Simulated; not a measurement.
# Pt6P2, PBE: a self-consistent calculation at fixed positions

Program: an electronic-structure code (development build), plane waves with its own PAW datasets. The cell is a known structure type with other elements put in, at an estimated volume. It was generated, and needn't be a real material.

## Input

Lengths are in Å, energies in eV and positions fractional. Keys for the starting density, mixing and convergence are left out.

```yaml
crystal:
  lattice:
    - [4.941413, 0.0, 0.0]
    - [0.0, 4.941413, 0.0]
    - [0.0, 0.0, 4.941413]
  atoms:
    - { symbol: Pt, position: [0.25, 0.0, 0.5] }
    - { symbol: Pt, position: [0.5, 0.75, 0.0] }
    - { symbol: Pt, position: [0.75, 0.0, 0.5] }
    - { symbol: Pt, position: [0.5, 0.25, 0.0] }
    - { symbol: Pt, position: [0.0, 0.5, 0.75] }
    - { symbol: Pt, position: [0.0, 0.5, 0.25] }
    - { symbol: P, position: [0.0, 0.0, 0.0] }
    - { symbol: P, position: [0.5, 0.5, 0.5] }
kpoints:
  mp_grid: { grid: [4, 4, 4], shift: [0.0, 0.0, 0.0] }
magnetization:
  spin_polarized: false
scf:
  occupations: { method: methfessel_paxton, width: 0.0112 }
  lower_state_search: "off"
hamiltonian:
  pseudopotentials: { kind: paw }
  xc: pbe
basis:
  ecutwfc: 420
```

## Result

- Free energy: -76646.1825 eV per cell, -9580.7728 eV per atom (its zero depends on the PAW datasets)
- Energy extrapolated to zero smearing: -76646.1823 eV per cell
- Valence electrons: 118
- k-points at the start of the run: 10
- Spin: not polarised

Electrons near each atom are the smooth valence density's integral over a sphere (radii in Å: Pt 1.40, P 1.39). The spheres may overlap, only waves up to 11 Å⁻¹ are summed, and the values aren't ionic charges.

| Atom | Electrons |
|---|---|
| Pt 1 | 17.14 |
| Pt 2 | 17.14 |
| Pt 3 | 17.14 |
| Pt 4 | 17.14 |
| Pt 5 | 17.14 |
| Pt 6 | 17.14 |
| P 7 | 4.43 |
| P 8 | 4.43 |

Long-wave Fourier components of the smooth valence density, as its integral over the cell times exp(-iG·r), in electrons:

| h k l | d, Å | Re | Im |
|---|---|---|---|
| 0 1 1 | 3.494 | -20.1 | 0.00 |
| 0 1 -1 | 3.494 | -20.1 | 0.00 |
| 1 0 1 | 3.494 | -20.1 | 0.00 |
| 1 0 -1 | 3.494 | -20.1 | 0.00 |
| 1 1 0 | 3.494 | -20.1 | 0.00 |
| 1 -1 0 | 3.494 | -20.1 | 0.00 |
| 0 0 2 | 2.471 | 19.4 | 0.00 |
| 0 2 0 | 2.471 | 19.4 | 0.00 |
| 2 0 0 | 2.471 | 19.4 | 0.00 |
| 0 1 2 | 2.210 | 30.1 | 0.00 |
| 0 1 -2 | 2.210 | 30.1 | 0.00 |
| 0 2 1 | 2.210 | -30.1 | 0.00 |
| 0 2 -1 | 2.210 | -30.1 | 0.00 |
| 1 0 2 | 2.210 | -30.1 | 0.00 |

This state isn't known to be the ground state.
